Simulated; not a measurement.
# Pb2O2Se, PBE: a self-consistent calculation at fixed positions

Program: an electronic-structure code (development build), plane waves with its own PAW datasets. The cell is a known structure type with other elements put in, at an estimated volume. It was generated, and needn't be a real material.

## Input

Lengths are in Å, energies in eV and positions fractional. Keys for the starting density, mixing and convergence are left out.

```yaml
crystal:
  lattice:
    - [0.0, 3.920844, 0.0]
    - [3.920844, 0.0, 0.0]
    - [1.960422, 1.960422, -6.518027]
  atoms:
    - { symbol: Pb, position: [0.15, 0.15, 0.7] }
    - { symbol: Pb, position: [0.85, 0.85, 0.3] }
    - { symbol: O, position: [0.75, 0.25, 0.5] }
    - { symbol: O, position: [0.25, 0.75, 0.5] }
    - { symbol: Se, position: [0.5, 0.5, 0.0] }
kpoints:
  mp_grid: { grid: [5, 5, 3], shift: [0.0, 0.0, 0.0] }
magnetization:
  spin_polarized: false
scf:
  occupations: { method: tetrahedron }
  lower_state_search: "off"
hamiltonian:
  pseudopotentials: { kind: paw }
  xc: pbe
basis:
  ecutwfc: 420
```

## Result

- Free energy: -30415.0253 eV per cell, -6083.0051 eV per atom (its zero depends on the PAW datasets)
- Valence electrons: 56
- k-points at the start of the run: 24
- Spin: not polarised

Electrons near each atom are the smooth valence density's integral over a sphere (radii in Å: Pb 1.40, O 0.95, Se 1.40). The spheres may overlap, only waves up to 11 Å⁻¹ are summed, and the values aren't ionic charges.

| Atom | Electrons |
|---|---|
| Pb 1 | 11.87 |
| Pb 2 | 11.87 |
| O 3 | 5.58 |
| O 4 | 5.58 |
| Se 5 | 14.74 |

Long-wave Fourier components of the smooth valence density, as its integral over the cell times exp(-iG·r), in electrons:

| h k l | d, Å | Re | Im |
|---|---|---|---|
| 0 0 1 | 6.518 | -4.13 | 0.00 |
| 0 1 0 | 3.755 | -1.66 | 0.00 |
| 0 1 1 | 3.755 | -1.66 | 0.00 |
| 1 0 0 | 3.755 | -1.66 | 0.00 |
| 1 0 1 | 3.755 | -1.66 | 0.00 |
| 0 0 2 | 3.259 | 7.72 | 0.00 |
| 0 1 2 | 2.911 | -24.3 | 0.00 |
| 0 1 -1 | 2.911 | -24.3 | 0.00 |
| 1 0 2 | 2.911 | -24.3 | 0.00 |
| 1 0 -1 | 2.911 | -24.3 | 0.00 |
| 1 1 1 | 2.772 | 15.5 | 0.00 |
| 1 -1 0 | 2.772 | 15.5 | 0.00 |
| 1 1 0 | 2.551 | 13.8 | 0.00 |
| 1 1 2 | 2.551 | 13.8 | 0.00 |

This state isn't known to be the ground state.
